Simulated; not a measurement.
# Ho2C4, PBE: a self-consistent calculation at fixed positions

Program: an electronic-structure code (development build), plane waves with its own PAW datasets. The cell is a slab in vacuum. It was generated, and needn't be a real material.

## Input

Lengths are in Å, energies in eV and positions fractional. Keys for the starting density, mixing and convergence are left out.

```yaml
crystal:
  lattice:
    - [3.697715, 0.0, 0.0]
    - [-0.010995, -3.86119, 0.0]
    - [0.0, 0.0, 15.732641]
  atoms:
    - { symbol: Ho, position: [0.261661, 0.235449, 0.097478] }
    - { symbol: Ho, position: [0.740738, 0.747119, 0.29562] }
    - { symbol: C, position: [0.759829, 0.745696, 0.136974] }
    - { symbol: C, position: [0.240817, 0.220643, 0.333469] }
    - { symbol: C, position: [0.757243, 0.744561, 0.054508] }
    - { symbol: C, position: [0.241631, 0.237077, 0.253811] }
kpoints:
  mp_grid: { grid: [5, 5, 1], shift: [0.0, 0.0, 0.0] }
magnetization:
  spin_polarized: false
scf:
  occupations: { method: fermi_dirac }
  lower_state_search: "off"
hamiltonian:
  pseudopotentials: { kind: paw }
  xc: pbe
basis:
  ecutwfc: 420
```

## Result

- Free energy: -23636.9308 eV per cell, -3939.4885 eV per atom (its zero depends on the PAW datasets)
- Energy extrapolated to zero smearing: -23636.2352 eV per cell
- Valence electrons: 58
- k-points at the start of the run: 13
- Spin: not polarised

Electrons near each atom are the smooth valence density's integral over a sphere (radii in Å: Ho 1.40, C 1.06). The spheres may overlap, only waves up to 11 Å⁻¹ are summed, and the values aren't ionic charges.

| Atom | Electrons |
|---|---|
| Ho 1 | 18.89 |
| Ho 2 | 18.89 |
| C 3 | 4.19 |
| C 4 | 4.23 |
| C 5 | 4.11 |
| C 6 | 4.30 |

Long-wave Fourier components of the smooth valence density, as the integral over the cell of the density times exp(-iG·r), in electrons:

| h k l | d, Å | Re | Im |
|---|---|---|---|
| 0 0 1 | 15.733 | 15.2 | -43.1 |
| 0 0 2 | 7.866 | -13.0 | -10.3 |
| 0 0 3 | 5.244 | 11.1 | -6.73 |
| 0 0 4 | 3.933 | -6.41 | -29.1 |
| 0 1 0 | 3.861 | 1.79 | 0.11 |
| 0 1 1 | 3.750 | 4.48 | -11.8 |
| 0 1 -1 | 3.750 | -2.91 | -9.44 |
| 1 0 0 | 3.698 | -1.38 | 0.00 |
| 1 0 1 | 3.600 | 3.05 | -9.45 |
| 1 0 -1 | 3.600 | -4.08 | -11.5 |
| 0 1 2 | 3.466 | -14.9 | -12.5 |
| 0 1 -2 | 3.466 | 15.2 | -10.9 |
| 1 0 2 | 3.346 | -14.6 | -11.0 |
| 1 0 -2 | 3.346 | 15.0 | -11.9 |

This state isn't known to be the ground state. Spin polarisation was switched off, and a magnetic state may lie much lower.
